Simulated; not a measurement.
# Pt3YCdNi3N, a composed functional: a self-consistent calculation at fixed positions

Program: an electronic-structure code (development build), plane waves with its own PAW datasets. The cell is a stack of two films. It was generated, and needn't be a real material.

## Input

Lengths are in Å, energies in eV and positions fractional. Keys for the starting density, mixing and convergence are left out.

```yaml
crystal:
  lattice:
    - [3.818132, 0.127922, -0.088328]
    - [0.127922, 3.908594, -0.032883]
    - [-0.193125, -0.071897, 8.608645]
  atoms:
    - { symbol: Pt, position: [0.819548, 0.375313, 0.385537] }
    - { symbol: Pt, position: [0.350316, 0.860441, 0.379832] }
    - { symbol: Pt, position: [0.335948, 0.378464, 0.133757] }
    - { symbol: "Y", position: [0.861766, 0.88524, 0.122132] }
    - { symbol: Cd, position: [0.281473, 0.028054, 0.847035] }
    - { symbol: Ni, position: [0.28932, 0.485416, 0.652525] }
    - { symbol: Ni, position: [0.772253, 0.996673, 0.653528] }
    - { symbol: Ni, position: [0.787416, 0.495788, 0.847926] }
    - { symbol: "N", position: [0.782723, 0.472594, 0.646143] }
kpoints:
  mp_grid: { grid: [5, 5, 2], shift: [0.0, 0.0, 0.0] }
magnetization:
  spin_polarized: false
scf:
  occupations: { method: fermi_dirac, width: 0.0916 }
  lower_state_search: "off"
hamiltonian:
  pseudopotentials: { kind: paw }
  xc: { exchange: pbe, correlation: pbe }
basis:
  ecutwfc: 420
```

## Result

- Free energy: -67576.2587 eV per cell, -7508.4732 eV per atom (its zero depends on the PAW datasets)
- Energy extrapolated to zero smearing: -67576.1775 eV per cell
- Valence electrons: 144
- k-points at the start of the run: 26
- Spin: not polarised

Electrons near each atom are the smooth valence density's integral over a sphere (radii in Å: Pt 1.40, Y 1.40, Cd 1.40, Ni 1.38, N 1.02). The spheres may overlap, only waves up to 11 Å⁻¹ are summed, and the values aren't ionic charges.

| Atom | Electrons |
|---|---|
| Pt 1 | 17.03 |
| Pt 2 | 17.03 |
| Pt 3 | 17.15 |
| Y 4 | 9.22 |
| Cd 5 | 19.10 |
| Ni 6 | 18.16 |
| Ni 7 | 18.09 |
| Ni 8 | 18.23 |
| N 9 | 5.11 |

Long-wave Fourier components of the smooth valence density, as its integral over the cell times exp(-iG·r), in electrons:

| h k l | d, Å | Re | Im |
|---|---|---|---|
| 0 0 1 | 8.601 | -8.47 | 19.7 |
| 0 0 2 | 4.301 | -21.2 | 3.32 |
| 0 1 0 | 3.902 | -8.80 | -8.66 |
| 1 0 0 | 3.809 | -4.87 | -1.32 |
| 0 1 -1 | 3.573 | -0.69 | -4.97 |
| 1 0 -1 | 3.542 | 7.65 | -10.5 |
| 0 1 1 | 3.534 | 1.41 | -2.86 |
| 1 0 1 | 3.426 | -6.07 | -3.92 |
| 1 0 -2 | 2.917 | 4.07 | -0.73 |
| 0 1 -2 | 2.911 | 4.57 | -3.88 |
| 0 1 2 | 2.869 | -2.54 | 7.30 |
| 0 0 3 | 2.867 | 3.90 | -11.5 |
| 1 1 0 | 2.820 | -0.31 | -6.48 |
| 1 0 2 | 2.790 | -2.08 | 2.29 |

This state isn't known to be the ground state.
